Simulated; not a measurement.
# YAsPt, a composed functional: a self-consistent calculation at fixed positions

Program: an electronic-structure code (development build), plane waves with its own PAW datasets. The cell is a known structure type with other elements put in, at an estimated volume. It was generated, and needn't be a real material.

## Input

Lengths are in Å, energies in eV and positions fractional. Keys for the starting density, mixing and convergence are left out.

```yaml
crystal:
  lattice:
    - [0.0, 3.172159, 3.172159]
    - [3.172159, 0.0, 3.172159]
    - [3.172159, 3.172159, 0.0]
  atoms:
    - { symbol: "Y", position: [0.5, 0.5, 0.5] }
    - { symbol: As, position: [0.0, 0.0, 0.0] }
    - { symbol: Pt, position: [0.25, 0.25, 0.25] }
kpoints:
  mp_grid: { grid: [5, 5, 5], shift: [0.0, 0.0, 0.0] }
magnetization:
  spin_polarized: false
scf:
  occupations: { method: fermi_dirac }
  lower_state_search: "off"
hamiltonian:
  pseudopotentials: { kind: paw }
  xc: { exchange: { b88: 0.5, pbe: 0.5 }, correlation: pbe }
basis:
  ecutwfc: 420
```

## Result

- Free energy: -21263.5764 eV per cell, -7087.8588 eV per atom (its zero depends on the PAW datasets)
- Energy extrapolated to zero smearing: -21263.5734 eV per cell
- Valence electrons: 44
- k-points at the start of the run: 10
- Spin: not polarised

Electrons near each atom are the smooth valence density's integral over a sphere (radii in Å: Y 1.40, As 1.40, Pt 1.40). The spheres may overlap, only waves up to 11 Å⁻¹ are summed, and the values aren't ionic charges.

| Atom | Electrons |
|---|---|
| Y 1 | 9.09 |
| As 2 | 14.08 |
| Pt 3 | 17.19 |

Long-wave Fourier components of the smooth valence density, as the integral over the cell of the density times exp(-iG·r), in electrons:

| h k l | d, Å | Re | Im |
|---|---|---|---|
| 0 0 1 | 3.663 | 4.82 | -12.8 |
| 0 1 0 | 3.663 | 4.82 | -12.8 |
| 1 0 0 | 3.663 | 4.82 | -12.8 |
| 1 1 1 | 3.663 | 4.82 | 12.8 |
| 0 1 1 | 3.172 | 4.59 | 0.00 |
| 1 0 1 | 3.172 | 4.59 | 0.00 |
| 1 1 0 | 3.172 | 4.59 | 0.00 |
| 0 1 -1 | 2.243 | 19.1 | 0.00 |
| 1 0 -1 | 2.243 | 19.1 | 0.00 |
| 1 1 2 | 2.243 | 19.1 | 0.00 |
| 1 2 1 | 2.243 | 19.1 | 0.00 |
| 1 -1 0 | 2.243 | 19.1 | 0.00 |
| 2 1 1 | 2.243 | 19.1 | 0.00 |
| 0 1 2 | 1.913 | 4.22 | 5.78 |

This state isn't known to be the ground state.
